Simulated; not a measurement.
# Sb2Be2Ho2, a composed functional: a self-consistent calculation at fixed positions

Program: an electronic-structure code (development build), plane waves with its own PAW datasets. The cell is a known structure type with other elements put in, then strained and with its atoms displaced. It was generated, and needn't be a real material.

## Input

Lengths are in Å, energies in eV and positions fractional. Keys for the starting density, mixing and convergence are left out.

```yaml
crystal:
  lattice:
    - [4.231281, -0.031685, 0.033606]
    - [-2.143081, 3.529807, -0.060727]
    - [0.075582, -0.114069, 9.28493]
  atoms:
    - { symbol: Sb, position: [0.351492, 0.736434, 0.262184] }
    - { symbol: Sb, position: [0.63903, 0.37374, 0.75428] }
    - { symbol: Be, position: [0.293451, 0.683375, 0.738613] }
    - { symbol: Be, position: [0.67967, 0.360689, 0.252] }
    - { symbol: Ho, position: [0.952316, 0.937259, 0.986776] }
    - { symbol: Ho, position: [0.98816, 0.976924, 0.491268] }
kpoints:
  mp_grid: { grid: [5, 5, 2], shift: [0.0, 0.5, 0.0] }
magnetization:
  spin_polarized: false
scf:
  occupations: { method: fermi_dirac }
  lower_state_search: standard
hamiltonian:
  pseudopotentials: { kind: paw }
  xc: { exchange: r2scan, correlation: pbe }
basis:
  ecutwfc: 500
```

## Result

- Free energy: -35839.3967 eV per cell, -5973.2328 eV per atom (its zero depends on the PAW datasets)
- Energy extrapolated to zero smearing: -35839.0054 eV per cell
- Valence electrons: 76
- k-points at the start of the run: 26
- Spin: not polarised

Electrons near each atom are the smooth valence density's integral over a sphere (radii in Å: Sb 1.40, Be 1.31, Ho 1.40). The spheres may overlap, only waves up to 11 Å⁻¹ are summed, and the values aren't ionic charges.

| Atom | Electrons |
|---|---|
| Sb 1 | 13.36 |
| Sb 2 | 13.36 |
| Be 3 | 1.94 |
| Be 4 | 2.01 |
| Ho 5 | 18.84 |
| Ho 6 | 18.85 |

Long-wave Fourier components of the smooth valence density, as its integral over the cell times exp(-iG·r), in electrons:

| h k l | d, Å | Re | Im |
|---|---|---|---|
| 0 0 1 | 9.282 | -0.89 | 0.59 |
| 0 0 2 | 4.641 | 7.90 | 6.97 |
| 1 -1 0 | 3.648 | 20.4 | -6.26 |
| 1 0 0 | 3.600 | 16.1 | 5.15 |
| 0 1 0 | 3.513 | 19.6 | 10.9 |
| 1 -1 1 | 3.426 | 15.7 | 5.43 |
| 1 -1 -1 | 3.365 | -14.5 | -7.67 |
| 1 0 1 | 3.358 | -14.4 | 4.11 |
| 1 0 -1 | 3.356 | 13.7 | 4.05 |
| 0 1 -1 | 3.312 | -15.9 | 7.93 |
| 0 1 1 | 3.259 | 13.6 | -2.97 |
| 0 0 3 | 3.094 | 1.22 | 0.98 |
| 1 -1 2 | 2.906 | 34.1 | 3.63 |
| 1 0 2 | 2.846 | 35.9 | 7.47 |

This state isn't known to be the ground state.
